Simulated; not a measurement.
# CsHgF3, PBE: a self-consistent calculation at fixed positions

Program: an electronic-structure code (development build), plane waves with its own PAW datasets. The cell is strained, with displaced atoms. It was generated, and needn't be a real material.

## Input

Lengths are in Å, energies in eV and positions fractional. Keys for the starting density, mixing and convergence are left out.

```yaml
crystal:
  lattice:
    - [4.639704, -0.088607, 0.046304]
    - [-0.088607, 4.774166, -0.033644]
    - [0.046304, -0.033644, 4.712975]
  atoms:
    - { symbol: Cs, position: [0.013077, 0.075691, 0.009593] }
    - { symbol: Hg, position: [0.412737, 0.502485, 0.478653] }
    - { symbol: F, position: [0.934577, 0.531024, 0.556722] }
    - { symbol: F, position: [0.44501, 0.021846, 0.420059] }
    - { symbol: F, position: [0.479979, 0.534631, 0.976023] }
kpoints:
  mp_grid: { grid: [4, 4, 4], shift: [0.5, 0.5, 0.5] }
magnetization:
  spin_polarized: false
scf:
  occupations: { method: fermi_dirac }
  lower_state_search: "off"
hamiltonian:
  pseudopotentials: { kind: paw }
  xc: pbe
basis:
  ecutwfc: 420
```

## Result

- Free energy: -21910.5838 eV per cell, -4382.1168 eV per atom (its zero depends on the PAW datasets)
- Energy extrapolated to zero smearing: -21910.5838 eV per cell
- Valence electrons: 50
- k-points at the start of the run: 32
- Spin: not polarised

Electrons near each atom are the smooth valence density's integral over a sphere (radii in Å: Cs 1.40, Hg 1.40, F 0.96). The spheres may overlap, only waves up to 11 Å⁻¹ are summed, and the values aren't ionic charges.

| Atom | Electrons |
|---|---|
| Cs 1 | 6.70 |
| Hg 2 | 18.30 |
| F 3 | 6.63 |
| F 4 | 6.63 |
| F 5 | 6.63 |

Long-wave Fourier components of the smooth valence density, as the integral over the cell of the density times exp(-iG·r), in electrons:

| h k l | d, Å | Re | Im |
|---|---|---|---|
| 0 1 0 | 4.771 | -17.4 | -0.55 |
| 0 0 1 | 4.712 | -15.7 | -2.37 |
| 1 0 0 | 4.637 | -14.7 | -9.19 |
| 1 -1 0 | 3.389 | 10.5 | 4.64 |
| 0 1 -1 | 3.376 | 12.4 | 3.01 |
| 1 0 1 | 3.337 | 6.50 | 10.5 |
| 0 1 1 | 3.330 | 10.2 | -4.98 |
| 1 0 -1 | 3.273 | 11.5 | 0.52 |
| 1 1 0 | 3.265 | 8.88 | 1.95 |
| 1 -1 1 | 2.783 | 6.09 | 1.49 |
| 1 -1 -1 | 2.721 | 4.98 | 1.43 |
| 1 1 1 | 2.689 | 7.14 | -5.43 |
| 1 1 -1 | 2.678 | 5.83 | -5.44 |
| 0 2 0 | 2.386 | 24.1 | -6.61 |

This state isn't known to be the ground state.
